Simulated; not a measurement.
# N8Zn7Li8, PBE: a self-consistent calculation at fixed positions

Program: an electronic-structure code (development build), plane waves with its own PAW datasets. The cell is a crystal's, with a point defect. It was generated, and needn't be a real material.

## Input

Lengths are in Å, energies in eV and positions fractional. Keys for the starting density, mixing and convergence are left out.

```yaml
crystal:
  lattice:
    - [-2.475486, 4.925181, 2.382297]
    - [4.645771, -0.041123, 4.541639]
    - [2.449173, 4.939991, -2.438229]
  atoms:
    - { symbol: "N", position: [0.012419, 0.994175, 0.006405] }
    - { symbol: "N", position: [0.995576, 0.493394, 0.007353] }
    - { symbol: "N", position: [0.496478, 0.508521, 0.496359] }
    - { symbol: "N", position: [0.504579, 0.742972, 0.994061] }
    - { symbol: "N", position: [0.495395, 0.999846, 0.482777] }
    - { symbol: "N", position: [0.510243, 0.252263, 0.991927] }
    - { symbol: "N", position: [0.993393, 0.248523, 0.505732] }
    - { symbol: "N", position: [0.998512, 0.749428, 0.507915] }
    - { symbol: Zn, position: [0.37061, 0.761017, 0.382675] }
    - { symbol: Zn, position: [0.368063, 0.254045, 0.379926] }
    - { symbol: Zn, position: [0.874221, 0.005423, 0.368687] }
    - { symbol: Zn, position: [0.867579, 0.263228, 0.87421] }
    - { symbol: Zn, position: [0.879052, 0.763839, 0.854109] }
    - { symbol: Zn, position: [0.382085, 0.501111, 0.874051] }
    - { symbol: Zn, position: [0.359914, 0.996073, 0.871627] }
    - { symbol: Li, position: [0.139818, 0.25659, 0.111953] }
    - { symbol: Li, position: [0.128911, 0.76618, 0.119806] }
    - { symbol: Li, position: [0.631945, 0.749369, 0.619101] }
    - { symbol: Li, position: [0.636934, 0.005861, 0.118861] }
    - { symbol: Li, position: [0.630107, 0.247998, 0.637367] }
    - { symbol: Li, position: [0.62186, 0.505172, 0.122725] }
    - { symbol: Li, position: [0.132152, 0.491832, 0.620181] }
    - { symbol: Li, position: [0.123316, 0.998746, 0.631881] }
kpoints:
  mp_grid: { grid: [3, 3, 3], shift: [0.5, 0.5, 0.5] }
magnetization:
  spin_polarized: false
scf:
  occupations: { method: cold, width: 0.0123 }
  lower_state_search: "off"
hamiltonian:
  pseudopotentials: { kind: paw }
  xc: pbe
basis:
  ecutwfc: 420
```

## Result

- Free energy: -27943.9974 eV per cell, -1214.9564 eV per atom (its zero depends on the PAW datasets)
- Energy extrapolated to zero smearing: -27943.9972 eV per cell
- Valence electrons: 148
- k-points at the start of the run: 14
- Spin: not polarised

Electrons near each atom are the smooth valence density's integral over a sphere (radii in Å: N 1.02, Zn 1.40, Li 1.40). The spheres may overlap, only waves up to 11 Å⁻¹ are summed, and the values aren't ionic charges.

| Atom | Electrons |
|---|---|
| N 1 | 4.92 |
| N 2 | 4.74 |
| N 3 | 4.78 |
| N 4 | 4.87 |
| N 5 | 4.91 |
| N 6 | 4.89 |
| N 7 | 4.77 |
| N 8 | 4.78 |
| Zn 9 | 11.98 |
| Zn 10 | 11.80 |
| Zn 11 | 11.80 |
| Zn 12 | 11.92 |
| Zn 13 | 11.88 |
| Zn 14 | 11.88 |
| Zn 15 | 11.82 |
| Li 16 | 3.81 |
| Li 17 | 3.92 |
| Li 18 | 3.79 |
| Li 19 | 3.84 |
| Li 20 | 3.73 |
| Li 21 | 3.87 |
| Li 22 | 3.88 |
| Li 23 | 4.05 |

Long-wave Fourier components of the smooth valence density, as its integral over the cell times exp(-iG·r), in electrons:

| h k l | d, Å | Re | Im |
|---|---|---|---|
| 0 1 0 | 6.495 | 11.2 | 0.05 |
| 0 0 1 | 5.660 | 6.27 | 9.12 |
| 1 0 0 | 5.636 | -6.70 | -7.97 |
| 1 0 1 | 4.932 | -0.51 | 10.6 |
| 1 -1 0 | 4.311 | 7.26 | 5.55 |
| 0 1 1 | 4.291 | -8.18 | -8.54 |
| 0 1 -1 | 4.244 | -5.99 | 6.43 |
| 1 1 0 | 4.205 | 9.11 | 5.05 |
| 1 -1 1 | 3.951 | 2.11 | -9.38 |
| 1 1 1 | 3.905 | 2.23 | -8.78 |
| 1 0 -1 | 3.445 | 8.77 | 0.14 |
| 0 2 0 | 3.248 | -8.34 | 4.68 |
| 1 -1 -1 | 3.071 | -9.51 | -1.77 |
| 1 1 -1 | 3.016 | -5.77 | -1.41 |

This state isn't known to be the ground state.
